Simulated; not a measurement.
# Ca, r2SCAN: a self-consistent calculation at fixed positions

Program: an electronic-structure code (development build), plane waves with its own PAW datasets. The cell matches entry 9008530 of the Crystallography Open Database, at 0.983 times its volume per atom.

## Input

Lengths are in Å, energies in eV and positions fractional. Keys for the starting density, mixing and convergence are left out.

```yaml
crystal:
  lattice:
    - [-2.17764069, 2.17764069, 2.17764069]
    - [2.17764069, -2.17764069, 2.17764069]
    - [2.17764069, 2.17764069, -2.17764069]
  atoms:
    - { symbol: Ca, position: [0.0, 0.0, 0.0] }
kpoints:
  mp_grid: { grid: [6, 6, 6], shift: [0.5, 0.5, 0.5] }
magnetization:
  spin_polarized: false
scf:
  occupations: { method: fermi_dirac }
  lower_state_search: "off"
hamiltonian:
  pseudopotentials: { kind: paw }
  xc: r2scan
basis:
  ecutwfc: 500
```

## Result

- Free energy: -1821.6732 eV per cell, -1821.6732 eV per atom (its zero depends on the PAW datasets)
- Energy extrapolated to zero smearing: -1821.6499 eV per cell
- Valence electrons: 10
- k-points at the start of the run: 14
- Spin: not polarised

Electrons near each atom are the smooth valence density's integral over a sphere (radii in Å: Ca 1.40). The spheres may overlap, only waves up to 11 Å⁻¹ are summed, and the values aren't ionic charges.

| Atom | Electrons |
|---|---|
| Ca 1 | 8.31 |

Long-wave Fourier components of the smooth valence density, as its integral over the cell times exp(-iG·r), in electrons:

| h k l | d, Å | Re | Im |
|---|---|---|---|
| 0 0 1 | 3.080 | 5.62 | 0.00 |
| 0 1 0 | 3.080 | 5.62 | 0.00 |
| 0 1 -1 | 3.080 | 5.62 | 0.00 |
| 1 0 0 | 3.080 | 5.62 | 0.00 |
| 1 0 -1 | 3.080 | 5.62 | 0.00 |
| 1 -1 0 | 3.080 | 5.62 | 0.00 |
| 1 1 -1 | 2.178 | 4.10 | 0.00 |
| 1 -1 1 | 2.178 | 4.10 | 0.00 |
| 1 -1 -1 | 2.178 | 4.10 | 0.00 |
| 2 -1 -1 | 1.778 | 2.97 | 0.00 |
| 0 1 1 | 1.778 | 2.97 | 0.00 |
| 0 1 -2 | 1.778 | 2.97 | 0.00 |
| 0 2 -1 | 1.778 | 2.97 | 0.00 |
| 1 0 1 | 1.778 | 2.97 | 0.00 |

This state isn't known to be the ground state.
